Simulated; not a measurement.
# Tl2, r2SCAN: a self-consistent calculation at fixed positions

Program: an electronic-structure code (development build), plane waves with its own PAW datasets. The cell is a known structure type with other elements put in, at an estimated volume. It was generated, and needn't be a real material.

## Input

Lengths are in Å, energies in eV and positions fractional. Keys for the starting density, mixing and convergence are left out.

```yaml
crystal:
  lattice:
    - [3.25249221, 2.94095465, 0.01564178]
    - [3.25904804, -2.94810673, 0.04649593]
    - [1.09111246, 0.01439696, -3.00055236]
  atoms:
    - { symbol: Tl, position: [0.247092, 0.290281, 0.813473] }
    - { symbol: Tl, position: [0.676119, 0.697905, 0.255976] }
kpoints:
  mp_grid: { grid: [4, 4, 6], shift: [0.0, 0.0, 0.5] }
magnetization:
  spin_polarized: false
scf:
  occupations: { method: fermi_dirac }
  lower_state_search: "off"
hamiltonian:
  pseudopotentials: { kind: paw }
  xc: r2scan
basis:
  ecutwfc: 500
```

## Result

- Free energy: -22916.5974 eV per cell, -11458.2987 eV per atom (its zero depends on the PAW datasets)
- Energy extrapolated to zero smearing: -22916.5713 eV per cell
- Valence electrons: 26
- k-points at the start of the run: 48
- Spin: not polarised

Electrons near each atom are the smooth valence density's integral over a sphere (radii in Å: Tl 1.40). The spheres may overlap, only waves up to 11 Å⁻¹ are summed, and the values aren't ionic charges.

| Atom | Electrons |
|---|---|
| Tl 1 | 11.34 |
| Tl 2 | 11.34 |

Long-wave Fourier components of the smooth valence density, as its integral over the cell times exp(-iG·r), in electrons:

| h k l | d, Å | Re | Im |
|---|---|---|---|
| 0 1 0 | 4.262 | -5.26 | -0.20 |
| 1 0 0 | 4.238 | -3.94 | -0.97 |
| 1 1 0 | 3.070 | -11.9 | -3.39 |
| 0 0 1 | 3.011 | 2.42 | -0.54 |
| 1 -1 0 | 2.944 | 13.3 | 2.75 |
| 1 0 1 | 2.786 | 11.7 | 0.27 |
| 0 1 1 | 2.768 | 11.0 | -2.02 |
| 1 1 1 | 2.632 | -7.54 | -0.45 |
| 0 1 -1 | 2.235 | -8.88 | -2.32 |
| 1 0 -1 | 2.219 | -8.17 | -4.04 |
| 0 2 0 | 2.131 | -7.14 | -0.53 |
| 2 0 0 | 2.119 | -6.77 | -3.55 |
| 1 -1 1 | 2.116 | 0.92 | -0.01 |
| 1 -1 -1 | 2.094 | 1.82 | 0.82 |

This state isn't known to be the ground state.
